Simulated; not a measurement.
# Se4Na4Mo4, r2SCAN: a self-consistent calculation at fixed positions

Program: an electronic-structure code (development build), plane waves with its own PAW datasets. The cell is a known structure type with other elements put in, at an estimated volume. It was generated, and needn't be a real material.

## Input

Lengths are in Å, energies in eV and positions fractional. Keys for the starting density, mixing and convergence are left out.

```yaml
crystal:
  lattice:
    - [7.253985, 0.0, 0.0]
    - [0.0, 4.333678, 0.0]
    - [0.0, 0.0, 7.782987]
  atoms:
    - { symbol: Se, position: [0.2214, 0.25, 0.3956] }
    - { symbol: Se, position: [0.2786, 0.75, 0.8956] }
    - { symbol: Se, position: [0.7214, 0.25, 0.1044] }
    - { symbol: Se, position: [0.7786, 0.75, 0.6044] }
    - { symbol: Na, position: [0.353, 0.25, 0.0757] }
    - { symbol: Na, position: [0.147, 0.75, 0.5757] }
    - { symbol: Na, position: [0.853, 0.25, 0.4243] }
    - { symbol: Na, position: [0.647, 0.75, 0.9243] }
    - { symbol: Mo, position: [0.4867, 0.25, 0.6847] }
    - { symbol: Mo, position: [0.0133, 0.75, 0.1847] }
    - { symbol: Mo, position: [0.9867, 0.25, 0.8153] }
    - { symbol: Mo, position: [0.5133, 0.75, 0.3153] }
kpoints:
  mp_grid: { grid: [3, 4, 3], shift: [0.0, 0.0, 0.5] }
magnetization:
  spin_polarized: false
scf:
  occupations: { method: gaussian, width: 0.2016 }
  lower_state_search: "off"
hamiltonian:
  pseudopotentials: { kind: paw }
  xc: r2scan
basis:
  ecutwfc: 500
```

## Result

- Free energy: -47727.2555 eV per cell, -3977.2713 eV per atom (its zero depends on the PAW datasets)
- Energy extrapolated to zero smearing: -47727.0492 eV per cell
- Valence electrons: 156
- k-points at the start of the run: 12
- Spin: not polarised

Electrons near each atom are the smooth valence density's integral over a sphere (radii in Å: Se 1.40, Na 1.40, Mo 1.40). The spheres may overlap, only waves up to 11 Å⁻¹ are summed, and the values aren't ionic charges.

| Atom | Electrons |
|---|---|
| Se 1 | 15.03 |
| Se 2 | 15.03 |
| Se 3 | 15.03 |
| Se 4 | 15.03 |
| Na 5 | 8.60 |
| Na 6 | 8.60 |
| Na 7 | 8.60 |
| Na 8 | 8.60 |
| Mo 9 | 12.18 |
| Mo 10 | 12.18 |
| Mo 11 | 12.18 |
| Mo 12 | 12.18 |

Long-wave Fourier components of the smooth valence density, as its integral over the cell times exp(-iG·r), in electrons:

| h k l | d, Å | Re | Im |
|---|---|---|---|
| 1 0 1 | 5.306 | -6.89 | 0.00 |
| 1 0 -1 | 5.306 | -6.89 | 0.00 |
| 0 0 2 | 3.892 | 3.88 | 0.00 |
| 0 1 1 | 3.786 | -9.04 | 0.00 |
| 0 1 -1 | 3.786 | 9.04 | 0.00 |
| 2 0 0 | 3.627 | -17.2 | 0.00 |
| 1 0 2 | 3.429 | 24.4 | 0.00 |
| 1 0 -2 | 3.429 | -24.4 | 0.00 |
| 1 1 1 | 3.357 | 17.7 | 0.00 |
| 1 1 -1 | 3.357 | 17.7 | 0.00 |
| 1 -1 1 | 3.357 | -17.7 | 0.00 |
| 1 -1 -1 | 3.357 | -17.7 | 0.00 |
| 2 0 1 | 3.288 | -2.86 | 0.00 |
| 2 0 -1 | 3.288 | 2.86 | 0.00 |

This state isn't known to be the ground state.
